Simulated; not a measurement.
# ZrF3Ba, a composed functional +U: a self-consistent calculation at fixed positions

Program: an electronic-structure code (development build), plane waves with its own PAW datasets. The cell is a known structure type with other elements put in, at an estimated volume. It was generated, and needn't be a real material.

## Input

Lengths are in Å, energies in eV and positions fractional. Keys for the starting density, mixing and convergence are left out.

```yaml
crystal:
  lattice:
    - [4.196411, 0.0, 0.0]
    - [0.0, 4.196411, 0.0]
    - [0.0, 0.0, 4.196411]
  atoms:
    - { symbol: Zr, position: [0.5, 0.5, 0.5] }
    - { symbol: F, position: [0.0, 0.5, 0.5] }
    - { symbol: F, position: [0.5, 0.0, 0.5] }
    - { symbol: F, position: [0.5, 0.5, 0.0] }
    - { symbol: Ba, position: [0.0, 0.0, 0.0] }
kpoints:
  mp_grid: { grid: [4, 4, 4], shift: [0.0, 0.0, 0.0] }
magnetization:
  spin_polarized: false
scf:
  occupations: { method: tetrahedron }
  lower_state_search: "off"
hamiltonian:
  pseudopotentials: { kind: paw }
  xc: { exchange: r2scan, correlation: pbesol }
  hubbard:
    projectors: all-electron-ortho-atomic
    sites: [{ species: Zr, l: d, u_eff: 6.78 }]
basis:
  ecutwfc: 500
```

## Result

- Free energy: -12607.1442 eV per cell, -2521.4288 eV per atom (its zero depends on the PAW datasets)
- Valence electrons: 43
- k-points at the start of the run: 10
- Spin: not polarised

Electrons near each atom are the smooth valence density's integral over a sphere (radii in Å: Zr 1.40, F 0.96, Ba 1.40). The spheres may overlap, only waves up to 11 Å⁻¹ are summed, and the values aren't ionic charges.

| Atom | Electrons |
|---|---|
| Zr 1 | 10.63 |
| F 2 | 6.85 |
| F 3 | 6.85 |
| F 4 | 6.85 |
| Ba 5 | 7.52 |

Eigenvalues of the Hubbard occupation matrices (for one spin):

- Zr 1 4d: 0.14 0.14 0.42 0.42 0.42

Long-wave Fourier components of the smooth valence density, as its integral over the cell times exp(-iG·r), in electrons:

| h k l | d, Å | Re | Im |
|---|---|---|---|
| 0 0 1 | 4.196 | -8.79 | 0.00 |
| 0 1 0 | 4.196 | -8.79 | 0.00 |
| 1 0 0 | 4.196 | -8.79 | 0.00 |
| 0 1 1 | 2.967 | 3.86 | 0.00 |
| 0 1 -1 | 2.967 | 3.86 | 0.00 |
| 1 0 1 | 2.967 | 3.86 | 0.00 |
| 1 0 -1 | 2.967 | 3.86 | 0.00 |
| 1 1 0 | 2.967 | 3.86 | 0.00 |
| 1 -1 0 | 2.967 | 3.86 | 0.00 |
| 1 1 1 | 2.423 | 11.9 | 0.00 |
| 1 1 -1 | 2.423 | 11.9 | 0.00 |
| 1 -1 1 | 2.423 | 11.9 | 0.00 |
| 1 -1 -1 | 2.423 | 11.9 | 0.00 |
| 0 0 2 | 2.098 | 17.3 | 0.00 |

A later search on this cell and these settings reached a state 444 meV per atom lower, so the state above isn't the ground state.
